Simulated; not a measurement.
# CHf, BLYP: a self-consistent calculation at fixed positions

Program: an electronic-structure code (development build), plane waves with its own PAW datasets. The cell is a known structure type with other elements put in, at an estimated volume, with no exact symmetry. It was generated, and needn't be a real material.

## Input

Lengths are in Å, energies in eV and positions fractional. Keys for the starting density, mixing and convergence are left out.

```yaml
crystal:
  lattice:
    - [0.02377088, 2.48371028, 2.43233198]
    - [2.45208042, 0.02975781, 2.42634404]
    - [2.48720919, 2.51285212, -0.00537096]
  atoms:
    - { symbol: C, position: [0.870803, 0.953031, 0.034039] }
    - { symbol: Hf, position: [0.569968, 0.402859, 0.485213] }
kpoints:
  mp_grid: { grid: [6, 6, 6], shift: [0.5, 0.5, 0.0] }
magnetization:
  spin_polarized: false
scf:
  occupations: { method: fermi_dirac }
  lower_state_search: "off"
hamiltonian:
  pseudopotentials: { kind: paw }
  xc: blyp
basis:
  ecutwfc: 420
```

## Result

- Free energy: -15997.8444 eV per cell, -7998.9222 eV per atom (its zero depends on the PAW datasets)
- Energy extrapolated to zero smearing: -15997.8443 eV per cell
- Valence electrons: 30
- k-points at the start of the run: 108
- Spin: not polarised

Electrons near each atom are the smooth valence density's integral over a sphere (radii in Å: C 1.06, Hf 1.40). The spheres may overlap, only waves up to 11 Å⁻¹ are summed, and the values aren't ionic charges.

| Atom | Electrons |
|---|---|
| C 1 | 3.88 |
| Hf 2 | 24.13 |

Long-wave Fourier components of the smooth valence density, as its integral over the cell times exp(-iG·r), in electrons:

| h k l | d, Å | Re | Im |
|---|---|---|---|
| 0 0 1 | 2.864 | -14.4 | -2.08 |
| 1 1 1 | 2.856 | -14.8 | -2.52 |
| 1 0 0 | 2.820 | -13.5 | 8.86 |
| 0 1 0 | 2.811 | -11.4 | -8.86 |
| 1 0 1 | 2.483 | 15.8 | -3.99 |
| 0 1 1 | 2.457 | 13.4 | 9.82 |
| 1 1 0 | 2.432 | 15.4 | 4.23 |
| 1 1 2 | 1.768 | 10.3 | 4.12 |
| 2 1 1 | 1.738 | 9.80 | -0.96 |
| 0 1 -1 | 1.737 | 9.35 | 5.33 |
| 1 0 -1 | 1.733 | 9.04 | -4.40 |
| 1 -1 0 | 1.726 | 5.64 | -8.26 |
| 1 2 1 | 1.724 | 6.62 | 8.31 |
| 1 0 2 | 1.503 | -7.31 | 2.12 |

This state isn't known to be the ground state.
